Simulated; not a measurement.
# Te2Th2O2, r2SCAN: a self-consistent calculation at fixed positions

Program: an electronic-structure code (development build), plane waves with its own PAW datasets. The cell is a known structure type with other elements put in, at an estimated volume. It was generated, and needn't be a real material.

## Input

Lengths are in Å, energies in eV and positions fractional. Keys for the starting density, mixing and convergence are left out.

```yaml
crystal:
  lattice:
    - [4.142366, 0.0, 0.0]
    - [0.0, 4.142366, 0.0]
    - [0.0, 0.0, 7.744737]
  atoms:
    - { symbol: Te, position: [0.0, 0.5, 0.635] }
    - { symbol: Te, position: [0.5, 0.0, 0.365] }
    - { symbol: Th, position: [0.0, 0.5, 0.17] }
    - { symbol: Th, position: [0.5, 0.0, 0.83] }
    - { symbol: O, position: [0.0, 0.0, 0.0] }
    - { symbol: O, position: [0.5, 0.5, 0.0] }
kpoints:
  mp_grid: { grid: [4, 4, 3], shift: [0.0, 0.0, 0.5] }
magnetization:
  spin_polarized: false
scf:
  occupations: { method: cold, width: 0.2131 }
  lower_state_search: "off"
hamiltonian:
  pseudopotentials: { kind: paw }
  xc: r2scan
basis:
  ecutwfc: 500
```

## Result

- Free energy: -41628.0169 eV per cell, -6938.0028 eV per atom (its zero depends on the PAW datasets)
- Energy extrapolated to zero smearing: -41628.0169 eV per cell
- Valence electrons: 68
- k-points at the start of the run: 12
- Spin: not polarised

Electrons near each atom are the smooth valence density's integral over a sphere (radii in Å: Te 1.40, Th 1.40, O 0.95). The spheres may overlap, only waves up to 11 Å⁻¹ are summed, and the values aren't ionic charges.

| Atom | Electrons |
|---|---|
| Te 1 | 14.27 |
| Te 2 | 14.27 |
| Th 3 | 8.45 |
| Th 4 | 8.45 |
| O 5 | 5.74 |
| O 6 | 5.74 |

Long-wave Fourier components of the smooth valence density, as its integral over the cell times exp(-iG·r), in electrons:

| h k l | d, Å | Re | Im |
|---|---|---|---|
| 0 0 1 | 7.745 | 1.62 | 0.00 |
| 0 0 2 | 3.872 | 1.05 | 0.00 |
| 0 1 1 | 3.653 | 0.00 | -7.27 |
| 0 1 -1 | 3.653 | 0.00 | 7.27 |
| 1 0 1 | 3.653 | 0.00 | 7.27 |
| 1 0 -1 | 3.653 | 0.00 | -7.27 |
| 1 1 0 | 2.929 | -16.7 | 0.00 |
| 1 -1 0 | 2.929 | -16.7 | 0.00 |
| 0 1 2 | 2.829 | 0.00 | 23.4 |
| 0 1 -2 | 2.829 | 0.00 | -23.4 |
| 1 0 2 | 2.829 | 0.00 | -23.4 |
| 1 0 -2 | 2.829 | 0.00 | 23.4 |
| 1 1 1 | 2.740 | 17.0 | 0.00 |
| 1 1 -1 | 2.740 | 17.0 | 0.00 |

This state isn't known to be the ground state.
